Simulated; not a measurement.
# NiTiSn, LDA with spin-orbit coupling: a self-consistent calculation at fixed positions

Program: an electronic-structure code (development build), plane waves with its own PAW datasets. The cell matches entry 1540336 of the Crystallography Open Database, at 0.989 times its volume per atom.

## Input

Lengths are in Å, energies in eV and positions fractional. Keys for the starting density, mixing and convergence are left out.

```yaml
crystal:
  lattice:
    - [0.0, 2.95706268, 2.95706268]
    - [2.95706268, 0.0, 2.95706268]
    - [2.95706268, 2.95706268, 0.0]
  atoms:
    - { symbol: Ni, position: [0.0, 0.0, 0.0], spin: 2, spin_axis: [0.70711, 0.70711, 0.0] }
    - { symbol: Ti, position: [0.25, 0.25, 0.25], spin: 1, spin_axis: [0.70711, 0.70711, 0.0] }
    - { symbol: Sn, position: [0.5, 0.5, 0.5] }
kpoints:
  mp_grid: { grid: [5, 5, 5], shift: [0.0, 0.0, 0.0] }
magnetization:
  noncollinear: true
  spin_orbit: true
scf:
  occupations: { method: fermi_dirac }
hamiltonian:
  pseudopotentials: { kind: paw_fr }
  xc: lda
basis:
  ecutwfc: 420
```

## Result

- Free energy: -14105.1551 eV per cell, -4701.7184 eV per atom (its zero depends on the PAW datasets)
- Energy extrapolated to zero smearing: -14105.1208 eV per cell
- Valence electrons: 44
- k-points at the start of the run: 45
- Spin: spinor wavefunctions, with every site's spin moment under 0.01 μB

Electrons near each atom are the smooth valence density's integral over a sphere (radii in Å: Ni 1.38, Ti 1.40, Sn 1.40). The spheres may overlap, only waves up to 11 Å⁻¹ are summed, and the values aren't ionic charges.

| Atom | Electrons |
|---|---|
| Ni 1 | 17.70 |
| Ti 2 | 11.37 |
| Sn 3 | 12.58 |

Long-wave Fourier components of the smooth valence density, as its integral over the cell times exp(-iG·r), in electrons:

| h k l | d, Å | Re | Im |
|---|---|---|---|
| 0 1 0 | 3.414 | 5.36 | -8.00 |
| 1 0 0 | 3.414 | 5.36 | -8.00 |
| 0 0 1 | 3.414 | 5.36 | -8.00 |
| 1 1 1 | 3.414 | 5.36 | 8.00 |
| 0 1 1 | 2.957 | 14.3 | 0.00 |
| 1 0 1 | 2.957 | 14.3 | 0.00 |
| 1 1 0 | 2.957 | 14.3 | 0.00 |
| 1 -1 0 | 2.091 | 21.4 | 0.00 |
| 0 1 -1 | 2.091 | 21.4 | 0.00 |
| 1 0 -1 | 2.091 | 21.4 | 0.00 |
| 1 2 1 | 2.091 | 21.4 | 0.00 |
| 2 1 1 | 2.091 | 21.4 | 0.00 |
| 1 1 2 | 2.091 | 21.4 | 0.00 |
| 0 2 1 | 1.783 | 5.04 | 4.06 |

This state isn't known to be the ground state.
